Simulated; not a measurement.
# LaFeHf3, PBE: a self-consistent calculation at fixed positions

Program: an electronic-structure code (development build), plane waves with its own PAW datasets. The cell is a known structure type with other elements put in, at an estimated volume. It was generated, and needn't be a real material.

## Input

Lengths are in Å, energies in eV and positions fractional. Keys for the starting density, mixing and convergence are left out.

```yaml
crystal:
  lattice:
    - [0.0, 4.45574, 0.0]
    - [4.45574, 0.0, 0.0]
    - [2.22787, 2.22787, -5.08879]
  atoms:
    - { symbol: La, position: [0.0, 0.0, 0.0] }
    - { symbol: Fe, position: [0.6636, 0.6636, 0.6728] }
    - { symbol: Hf, position: [0.43307, 0.43307, 0.13386] }
    - { symbol: Hf, position: [0.75686, 0.25686, 0.48628] }
    - { symbol: Hf, position: [0.25686, 0.75686, 0.48628] }
kpoints:
  mp_grid: { grid: [5, 5, 4], shift: [0.5, 0.5, 0.5] }
magnetization:
  spin_polarized: false
scf:
  occupations: { method: gaussian, width: 0.0206 }
  lower_state_search: "off"
hamiltonian:
  pseudopotentials: { kind: paw }
  xc: pbe
basis:
  ecutwfc: 420
```

## Result

- Free energy: -57892.5491 eV per cell, -11578.5098 eV per atom (its zero depends on the PAW datasets)
- Energy extrapolated to zero smearing: -57892.5483 eV per cell
- Valence electrons: 105
- k-points at the start of the run: 30
- Spin: not polarised

Electrons near each atom are the smooth valence density's integral over a sphere (radii in Å: La 1.40, Fe 1.40, Hf 1.40). The spheres may overlap, only waves up to 11 Å⁻¹ are summed, and the values aren't ionic charges.

| Atom | Electrons |
|---|---|
| La 1 | 8.39 |
| Fe 2 | 16.48 |
| Hf 3 | 24.39 |
| Hf 4 | 24.34 |
| Hf 5 | 24.34 |

Long-wave Fourier components of the smooth valence density, as its integral over the cell times exp(-iG·r), in electrons:

| h k l | d, Å | Re | Im |
|---|---|---|---|
| 0 0 1 | 5.089 | -28.6 | -7.95 |
| 0 1 0 | 4.082 | -19.5 | 3.01 |
| 0 1 1 | 4.082 | -19.5 | -3.01 |
| 1 0 0 | 4.082 | -19.5 | 3.01 |
| 1 0 1 | 4.082 | -19.5 | -3.01 |
| 1 1 1 | 3.151 | -1.74 | 0.00 |
| 1 -1 0 | 3.151 | -1.73 | 0.00 |
| 0 1 -1 | 2.699 | 9.14 | -14.8 |
| 1 0 -1 | 2.699 | 9.14 | -14.8 |
| 0 1 2 | 2.699 | 9.14 | 14.8 |
| 1 0 2 | 2.699 | 9.14 | 14.8 |
| 1 1 0 | 2.679 | 40.8 | -0.29 |
| 1 1 2 | 2.679 | 40.8 | 0.29 |
| 1 -1 1 | 2.679 | 40.8 | 0.30 |

This state isn't known to be the ground state.
